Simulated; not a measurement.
# Rh12P8Mg2, PBEsol: a self-consistent calculation at fixed positions

Program: an electronic-structure code (development build), plane waves with its own PAW datasets. The cell is strained, with displaced atoms. It was generated, and needn't be a real material.

## Input

Lengths are in Å, energies in eV and positions fractional. Keys for the starting density, mixing and convergence are left out.

```yaml
crystal:
  lattice:
    - [3.579657, 6.174687, 0.004281]
    - [-3.573455, 6.173581, 3.598822]
    - [-0.000725, 0.005368, 7.187635]
  atoms:
    - { symbol: Rh, position: [0.187425, 0.620338, 0.434793] }
    - { symbol: Rh, position: [0.193074, 0.62102, 0.937763] }
    - { symbol: Rh, position: [0.620899, 0.191547, 0.156404] }
    - { symbol: Rh, position: [0.612921, 0.192968, 0.647123] }
    - { symbol: Rh, position: [0.188933, 0.191306, 0.154681] }
    - { symbol: Rh, position: [0.200208, 0.192784, 0.657321] }
    - { symbol: Rh, position: [0.530561, 0.930291, 0.041438] }
    - { symbol: Rh, position: [0.537603, 0.929826, 0.53653] }
    - { symbol: Rh, position: [0.929315, 0.536313, 0.241262] }
    - { symbol: Rh, position: [0.924815, 0.544187, 0.726652] }
    - { symbol: Rh, position: [0.531151, 0.535373, 0.232799] }
    - { symbol: Rh, position: [0.542306, 0.531598, 0.729603] }
    - { symbol: P, position: [0.330956, 0.32473, 0.340304] }
    - { symbol: P, position: [0.335451, 0.338498, 0.830831] }
    - { symbol: Mg, position: [0.998695, 0.003832, 0.999012] }
    - { symbol: Mg, position: [0.998316, 0.005125, 0.493916] }
    - { symbol: P, position: [0.816436, 0.366789, 0.065139] }
    - { symbol: P, position: [0.816768, 0.365629, 0.570151] }
    - { symbol: P, position: [0.365872, 0.821255, 0.350621] }
    - { symbol: P, position: [0.375209, 0.816793, 0.836221] }
    - { symbol: P, position: [0.81411, 0.809962, 0.344996] }
    - { symbol: P, position: [0.812209, 0.813579, 0.848932] }
kpoints:
  mp_grid: { grid: [3, 3, 3], shift: [0.0, 0.5, 0.0] }
magnetization:
  spin_polarized: false
scf:
  occupations: { method: cold, width: 0.0399 }
  lower_state_search: "off"
hamiltonian:
  pseudopotentials: { kind: paw }
  xc: pbesol
basis:
  ecutwfc: 420
```

## Result

- Free energy: -85826.1769 eV per cell, -3901.1899 eV per atom (its zero depends on the PAW datasets)
- Energy extrapolated to zero smearing: -85826.1772 eV per cell
- Valence electrons: 264
- k-points at the start of the run: 14
- Spin: not polarised

Electrons near each atom are the smooth valence density's integral over a sphere (radii in Å: Rh 1.40, P 1.39, Mg 1.40). The spheres may overlap, only waves up to 11 Å⁻¹ are summed, and the values aren't ionic charges.

| Atom | Electrons |
|---|---|
| Rh 1 | 16.52 |
| Rh 2 | 16.46 |
| Rh 3 | 16.51 |
| Rh 4 | 16.53 |
| Rh 5 | 16.55 |
| Rh 6 | 16.55 |
| Rh 7 | 16.43 |
| Rh 8 | 16.53 |
| Rh 9 | 16.45 |
| Rh 10 | 16.45 |
| Rh 11 | 16.38 |
| Rh 12 | 16.48 |
| P 13 | 5.06 |
| P 14 | 4.97 |
| Mg 15 | 8.88 |
| Mg 16 | 8.89 |
| P 17 | 4.98 |
| P 18 | 4.96 |
| P 19 | 5.00 |
| P 20 | 4.96 |
| P 21 | 5.04 |
| P 22 | 4.91 |

Long-wave Fourier components of the smooth valence density, as its integral over the cell times exp(-iG·r), in electrons:

| h k l | d, Å | Re | Im |
|---|---|---|---|
| 0 1 1 | 6.218 | 0.92 | -0.64 |
| 0 0 1 | 6.213 | -2.55 | -1.20 |
| 1 0 0 | 6.192 | -18.0 | -7.42 |
| 0 1 0 | 6.186 | -16.8 | -7.72 |
| 1 1 0 | 6.173 | -17.7 | 8.08 |
| 1 1 1 | 5.067 | 2.24 | -2.40 |
| 1 0 -1 | 5.061 | 0.51 | -0.01 |
| 1 0 1 | 3.924 | -0.10 | -2.34 |
| 1 -1 -1 | 3.924 | -1.53 | 0.29 |
| 1 2 1 | 3.917 | -3.23 | -0.54 |
| 1 1 -1 | 3.911 | 2.03 | -0.23 |
| 0 1 2 | 3.594 | 5.54 | -2.36 |
| 0 2 1 | 3.579 | -0.78 | -0.25 |
| 1 -1 0 | 3.576 | -17.2 | -2.25 |

This state isn't known to be the ground state.
